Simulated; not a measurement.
# BiKS2, LDA: a self-consistent calculation at fixed positions

Program: an electronic-structure code (development build), plane waves with its own PAW datasets. The cell matches entry 1559617 of the Crystallography Open Database, at 1.012 times its volume per atom.

## Input

Lengths are in Å, energies in eV and positions fractional. Keys for the starting density, mixing and convergence are left out.

```yaml
crystal:
  lattice:
    - [2.072672, 3.589968, 0.0]
    - [-2.072672, 3.589968, 0.0]
    - [0.0, -2.393312, 7.392976]
  atoms:
    - { symbol: Bi, position: [0.0, 0.0, 0.0] }
    - { symbol: K, position: [0.5, 0.5, 0.5] }
    - { symbol: S, position: [0.73773, 0.73773, 0.21319] }
    - { symbol: S, position: [0.26227, 0.26227, 0.78681] }
kpoints:
  mp_grid: { grid: [5, 5, 3], shift: [0.0, 0.0, 0.0] }
magnetization:
  spin_polarized: false
scf:
  occupations: { method: fermi_dirac, width: 0.0258 }
  lower_state_search: "off"
hamiltonian:
  pseudopotentials: { kind: paw }
  xc: lda
basis:
  ecutwfc: 420
```

## Result

- Free energy: -15324.4689 eV per cell, -3831.1172 eV per atom (its zero depends on the PAW datasets)
- Energy extrapolated to zero smearing: -15324.4689 eV per cell
- Valence electrons: 36
- k-points at the start of the run: 24
- Spin: not polarised

Electrons near each atom are the smooth valence density's integral over a sphere (radii in Å: Bi 1.40, K 1.40, S 1.32). The spheres may overlap, only waves up to 11 Å⁻¹ are summed, and the values aren't ionic charges.

| Atom | Electrons |
|---|---|
| Bi 1 | 12.61 |
| K 2 | 7.84 |
| S 3 | 5.21 |
| S 4 | 5.21 |

Long-wave Fourier components of the smooth valence density, as the integral over the cell of the density times exp(-iG·r), in electrons:

| h k l | d, Å | Re | Im |
|---|---|---|---|
| 0 0 1 | 7.393 | 7.67 | 0.00 |
| 0 0 2 | 3.696 | 8.96 | 0.00 |
| 1 1 -1 | 3.544 | 2.84 | 0.00 |
| 0 1 0 | 3.544 | 2.84 | 0.00 |
| 1 0 0 | 3.544 | 2.84 | 0.00 |
| 1 1 0 | 3.416 | 8.09 | 0.00 |
| 0 1 -1 | 3.416 | 8.09 | 0.00 |
| 1 0 -1 | 3.416 | 8.09 | 0.00 |
| 0 1 1 | 3.014 | 18.0 | 0.00 |
| 1 0 1 | 3.014 | 18.0 | 0.00 |
| 1 1 -2 | 3.014 | 18.0 | 0.00 |
| 0 1 -2 | 2.791 | 0.84 | 0.00 |
| 1 0 -2 | 2.791 | 0.84 | 0.00 |
| 1 1 1 | 2.791 | 0.84 | 0.00 |

This state isn't known to be the ground state.
